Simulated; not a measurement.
# Hg2CuHfNi3Al3Tb3, PBE: a self-consistent calculation at fixed positions

Program: an electronic-structure code (development build), plane waves with its own PAW datasets. The cell is a stack of two films. It was generated, and needn't be a real material.

## Input

Lengths are in Å, energies in eV and positions fractional. Keys for the starting density, mixing and convergence are left out.

```yaml
crystal:
  lattice:
    - [4.357595, -0.023752, -0.007304]
    - [-0.037, 7.029691, -0.082081]
    - [-0.014508, -0.10467, 8.715522]
  atoms:
    - { symbol: Hg, position: [0.849487, 0.688738, 0.158378] }
    - { symbol: Hg, position: [0.36327, 0.432507, 0.155012] }
    - { symbol: Cu, position: [0.852116, 0.204345, 0.145389] }
    - { symbol: Hf, position: [0.371592, 0.949695, 0.162861] }
    - { symbol: Ni, position: [0.957191, 0.285229, 0.419517] }
    - { symbol: Al, position: [0.451687, 0.54497, 0.437722] }
    - { symbol: Al, position: [0.415727, 0.686779, 0.894594] }
    - { symbol: Al, position: [0.471524, 0.17646, 0.575114] }
    - { symbol: Ni, position: [0.468693, 0.281563, 0.82104] }
    - { symbol: Ni, position: [0.45977, 0.788181, 0.638557] }
    - { symbol: Tb, position: [0.928499, 0.860635, 0.441088] }
    - { symbol: Tb, position: [0.983008, 0.509294, 0.71077] }
    - { symbol: Tb, position: [0.976227, 0.989454, 0.766843] }
kpoints:
  mp_grid: { grid: [4, 3, 2], shift: [0.0, 0.0, 0.0] }
magnetization:
  spin_polarized: false
scf:
  occupations: { method: fermi_dirac }
  lower_state_search: "off"
hamiltonian:
  pseudopotentials: { kind: paw }
  xc: pbe
basis:
  ecutwfc: 420
```

## Result

- Free energy: -98921.3513 eV per cell, -7609.3347 eV per atom (its zero depends on the PAW datasets)
- Energy extrapolated to zero smearing: -98920.1083 eV per cell
- Valence electrons: 205
- k-points at the start of the run: 14
- Spin: not polarised

Electrons near each atom are the smooth valence density's integral over a sphere (radii in Å: Hg 1.40, Cu 1.40, Hf 1.40, Ni 1.38, Al 1.40, Tb 1.40). The spheres may overlap, only waves up to 11 Å⁻¹ are summed, and the values aren't ionic charges.

| Atom | Electrons |
|---|---|
| Hg 1 | 18.81 |
| Hg 2 | 18.70 |
| Cu 3 | 18.42 |
| Hf 4 | 23.78 |
| Ni 5 | 17.38 |
| Al 6 | 2.07 |
| Al 7 | 2.14 |
| Al 8 | 2.17 |
| Ni 9 | 17.48 |
| Ni 10 | 17.80 |
| Tb 11 | 17.08 |
| Tb 12 | 16.95 |
| Tb 13 | 16.95 |

Long-wave Fourier components of the smooth valence density, as its integral over the cell times exp(-iG·r), in electrons:

| h k l | d, Å | Re | Im |
|---|---|---|---|
| 0 0 1 | 8.714 | 4.35 | -16.2 |
| 0 1 0 | 7.028 | 10.2 | -1.37 |
| 0 1 -1 | 5.535 | 0.29 | -9.45 |
| 0 1 1 | 5.408 | -5.29 | -19.0 |
| 1 0 0 | 4.357 | 17.1 | 4.85 |
| 0 0 2 | 4.357 | -44.4 | -46.6 |
| 1 0 -1 | 3.903 | -29.4 | -2.28 |
| 1 0 1 | 3.892 | -18.8 | -12.7 |
| 0 1 -2 | 3.743 | -25.3 | 1.30 |
| 1 -1 0 | 3.721 | -1.40 | 3.79 |
| 1 1 0 | 3.686 | 1.56 | -5.06 |
| 0 1 2 | 3.664 | 28.1 | 4.07 |
| 0 2 0 | 3.514 | -15.2 | 33.4 |
| 1 -1 1 | 3.434 | 7.39 | -15.1 |

This state isn't known to be the ground state.
